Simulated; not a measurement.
# Na2N4P2, a composed functional: a self-consistent calculation at fixed positions

Program: an electronic-structure code (development build), plane waves with its own PAW datasets. The cell is disordered. It was generated, and needn't be a real material.

## Input

Lengths are in Å, energies in eV and positions fractional. Keys for the starting density, mixing and convergence are left out.

```yaml
crystal:
  lattice:
    - [4.219383, 0.782276, 0.864206]
    - [0.383636, 4.430573, -0.267786]
    - [-0.391402, -0.283465, 4.991374]
  atoms:
    - { symbol: Na, position: [0.71581, 0.510031, 0.2777] }
    - { symbol: Na, position: [0.278463, 0.158904, 0.502982] }
    - { symbol: "N", position: [0.874943, 0.054826, 0.894315] }
    - { symbol: "N", position: [0.987776, 0.642543, 0.803512] }
    - { symbol: "N", position: [0.73462, 0.391301, 0.744224] }
    - { symbol: "N", position: [0.119953, 0.773117, 0.230925] }
    - { symbol: P, position: [0.290919, 0.351685, 0.008972] }
    - { symbol: P, position: [0.5185, 0.84243, 0.879545] }
kpoints:
  mp_grid: { grid: [4, 4, 4], shift: [0.0, 0.0, 0.0] }
magnetization:
  spin_polarized: false
scf:
  occupations: { method: fermi_dirac, width: 0.0872 }
  lower_state_search: "off"
hamiltonian:
  pseudopotentials: { kind: paw }
  xc: { exchange: r2scan, correlation: pbe }
basis:
  ecutwfc: 500
```

## Result

- Free energy: -6022.5235 eV per cell, -752.8154 eV per atom (its zero depends on the PAW datasets)
- Energy extrapolated to zero smearing: -6022.4858 eV per cell
- Valence electrons: 48
- k-points at the start of the run: 36
- Spin: not polarised

Electrons near each atom are the smooth valence density's integral over a sphere (radii in Å: Na 1.40, N 1.02, P 1.39). The spheres may overlap, only waves up to 11 Å⁻¹ are summed, and the values aren't ionic charges.

| Atom | Electrons |
|---|---|
| Na 1 | 8.55 |
| Na 2 | 8.54 |
| N 3 | 4.66 |
| N 4 | 4.74 |
| N 5 | 4.73 |
| N 6 | 4.57 |
| P 7 | 4.86 |
| P 8 | 4.97 |

Long-wave Fourier components of the smooth valence density, as the integral over the cell of the density times exp(-iG·r), in electrons:

| h k l | d, Å | Re | Im |
|---|---|---|---|
| 0 0 1 | 4.922 | 1.67 | 1.18 |
| 0 1 0 | 4.262 | -4.76 | -2.41 |
| 1 0 0 | 4.193 | 3.06 | 1.74 |
| 0 1 -1 | 3.505 | -4.10 | 1.28 |
| 1 1 0 | 3.489 | -1.88 | -5.67 |
| 1 0 1 | 3.453 | 1.49 | 7.37 |
| 0 1 1 | 2.998 | 2.47 | 9.70 |
| 1 0 -1 | 2.982 | 3.76 | 3.54 |
| 1 1 -1 | 2.854 | 10.0 | 8.35 |
| 1 1 1 | 2.840 | 1.61 | 3.78 |
| 1 -1 0 | 2.656 | 3.06 | -13.6 |
| 1 -1 1 | 2.550 | -9.54 | 4.69 |
| 0 0 2 | 2.461 | -5.41 | 5.74 |
| 0 1 -2 | 2.292 | 12.4 | -8.08 |

This state isn't known to be the ground state.
